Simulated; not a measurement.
# Eu4O4, PBE: a self-consistent calculation at fixed positions

Program: an electronic-structure code (development build), plane waves with its own PAW datasets. The cell is strained, with displaced atoms. It was generated, and needn't be a real material.

## Input

Lengths are in Å, energies in eV and positions fractional. Keys for the starting density, mixing and convergence are left out.

```yaml
crystal:
  lattice:
    - [-2.503064, 0.054654, 2.58599]
    - [2.66305, -5.219054, 2.636668]
    - [2.545932, 5.211244, 2.738166]
  atoms:
    - { symbol: Eu, position: [0.974278, 0.009334, 0.023881] }
    - { symbol: Eu, position: [0.990103, 0.53916, 0.458685] }
    - { symbol: Eu, position: [0.48419, 0.004004, 0.490209] }
    - { symbol: Eu, position: [0.486386, 0.458468, 0.00977] }
    - { symbol: O, position: [0.99634, 0.268983, 0.756371] }
    - { symbol: O, position: [0.968784, 0.688949, 0.229249] }
    - { symbol: O, position: [0.467479, 0.236439, 0.258414] }
    - { symbol: O, position: [0.516402, 0.707663, 0.774134] }
kpoints:
  mp_grid: { grid: [5, 3, 3], shift: [0.5, 0.5, 0.5] }
magnetization:
  spin_polarized: false
scf:
  occupations: { method: fermi_dirac }
  lower_state_search: "off"
hamiltonian:
  pseudopotentials: { kind: paw }
  xc: pbe
basis:
  ecutwfc: 420
```

## Result

- Free energy: -37319.9819 eV per cell, -4664.9977 eV per atom (its zero depends on the PAW datasets)
- Energy extrapolated to zero smearing: -37318.5157 eV per cell
- Valence electrons: 92
- k-points at the start of the run: 23
- Spin: not polarised

Electrons near each atom are the smooth valence density's integral over a sphere (radii in Å: Eu 1.40, O 0.95). The spheres may overlap, only waves up to 11 Å⁻¹ are summed, and the values aren't ionic charges.

| Atom | Electrons |
|---|---|
| Eu 1 | 14.79 |
| Eu 2 | 15.03 |
| Eu 3 | 14.80 |
| Eu 4 | 14.85 |
| O 5 | 5.55 |
| O 6 | 5.69 |
| O 7 | 5.62 |
| O 8 | 5.52 |

Long-wave Fourier components of the smooth valence density, as its integral over the cell times exp(-iG·r), in electrons:

| h k l | d, Å | Re | Im |
|---|---|---|---|
| 0 1 0 | 6.087 | -2.96 | -1.96 |
| 0 0 1 | 6.070 | 1.84 | -7.56 |
| 0 1 -1 | 5.213 | -1.32 | -6.48 |
| 0 1 1 | 3.740 | -0.75 | -4.02 |
| 1 0 0 | 3.596 | -0.01 | 1.02 |
| 0 2 -1 | 3.155 | 2.88 | 13.9 |
| 1 0 1 | 3.155 | 0.05 | -1.35 |
| 0 1 -2 | 3.149 | 5.64 | 4.79 |
| 1 1 0 | 3.108 | -4.01 | 4.58 |
| 1 -1 0 | 3.084 | 0.86 | -3.95 |
| 0 2 0 | 3.043 | 20.5 | -6.57 |
| 1 0 -1 | 3.037 | 0.72 | 3.99 |
| 0 0 2 | 3.035 | 19.3 | 3.01 |
| 1 -1 1 | 3.003 | 19.3 | 7.12 |

This state isn't known to be the ground state.
